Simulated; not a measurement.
# O6K2TiCo, PBE: a self-consistent calculation at fixed positions

Program: an electronic-structure code (development build), plane waves with its own PAW datasets. The cell is a known structure type with other elements put in, at an estimated volume. It was generated, and needn't be a real material.

## Input

Lengths are in Å, energies in eV and positions fractional. Keys for the starting density, mixing and convergence are left out.

```yaml
crystal:
  lattice:
    - [0.0, 4.006909, 4.006909]
    - [4.006909, 0.0, 4.006909]
    - [4.006909, 4.006909, 0.0]
  atoms:
    - { symbol: O, position: [0.7386, 0.2614, 0.2614] }
    - { symbol: O, position: [0.2614, 0.7386, 0.2614] }
    - { symbol: O, position: [0.2614, 0.7386, 0.7386] }
    - { symbol: O, position: [0.7386, 0.2614, 0.7386] }
    - { symbol: O, position: [0.2614, 0.2614, 0.7386] }
    - { symbol: O, position: [0.7386, 0.7386, 0.2614] }
    - { symbol: K, position: [0.25, 0.25, 0.25] }
    - { symbol: K, position: [0.75, 0.75, 0.75] }
    - { symbol: Ti, position: [0.5, 0.5, 0.5] }
    - { symbol: Co, position: [0.0, 0.0, 0.0] }
kpoints:
  mp_grid: { grid: [4, 4, 4], shift: [0.0, 0.0, 0.0] }
magnetization:
  spin_polarized: false
scf:
  occupations: { method: fermi_dirac }
  lower_state_search: "off"
hamiltonian:
  pseudopotentials: { kind: paw }
  xc: pbe
basis:
  ecutwfc: 420
```

## Result

- Free energy: -14104.7714 eV per cell, -1410.4771 eV per atom (its zero depends on the PAW datasets)
- Energy extrapolated to zero smearing: -14104.5718 eV per cell
- Valence electrons: 83
- k-points at the start of the run: 8
- Spin: not polarised

Electrons near each atom are the smooth valence density's integral over a sphere (radii in Å: O 0.95, K 1.40, Ti 1.40, Co 1.39). The spheres may overlap, only waves up to 11 Å⁻¹ are summed, and the values aren't ionic charges.

| Atom | Electrons |
|---|---|
| O 1 | 5.53 |
| O 2 | 5.53 |
| O 3 | 5.53 |
| O 4 | 5.53 |
| O 5 | 5.53 |
| O 6 | 5.53 |
| K 7 | 7.88 |
| K 8 | 7.88 |
| Ti 9 | 12.30 |
| Co 10 | 16.41 |

Long-wave Fourier components of the smooth valence density, as its integral over the cell times exp(-iG·r), in electrons:

| h k l | d, Å | Re | Im |
|---|---|---|---|
| 0 0 1 | 4.627 | 2.94 | 0.00 |
| 0 1 0 | 4.627 | 2.94 | 0.00 |
| 1 0 0 | 4.627 | 2.94 | 0.00 |
| 1 1 1 | 4.627 | 2.94 | 0.00 |
| 0 1 1 | 4.007 | 20.2 | 0.00 |
| 1 0 1 | 4.007 | 20.2 | 0.00 |
| 1 1 0 | 4.007 | 20.2 | 0.00 |
| 0 1 -1 | 2.833 | 20.0 | 0.00 |
| 1 0 -1 | 2.833 | 20.0 | 0.00 |
| 1 1 2 | 2.833 | 20.0 | 0.00 |
| 1 2 1 | 2.833 | 20.0 | 0.00 |
| 1 -1 0 | 2.833 | 20.0 | 0.00 |
| 2 1 1 | 2.833 | 20.0 | 0.00 |
| 0 1 2 | 2.416 | 5.56 | 0.00 |

This state isn't known to be the ground state.
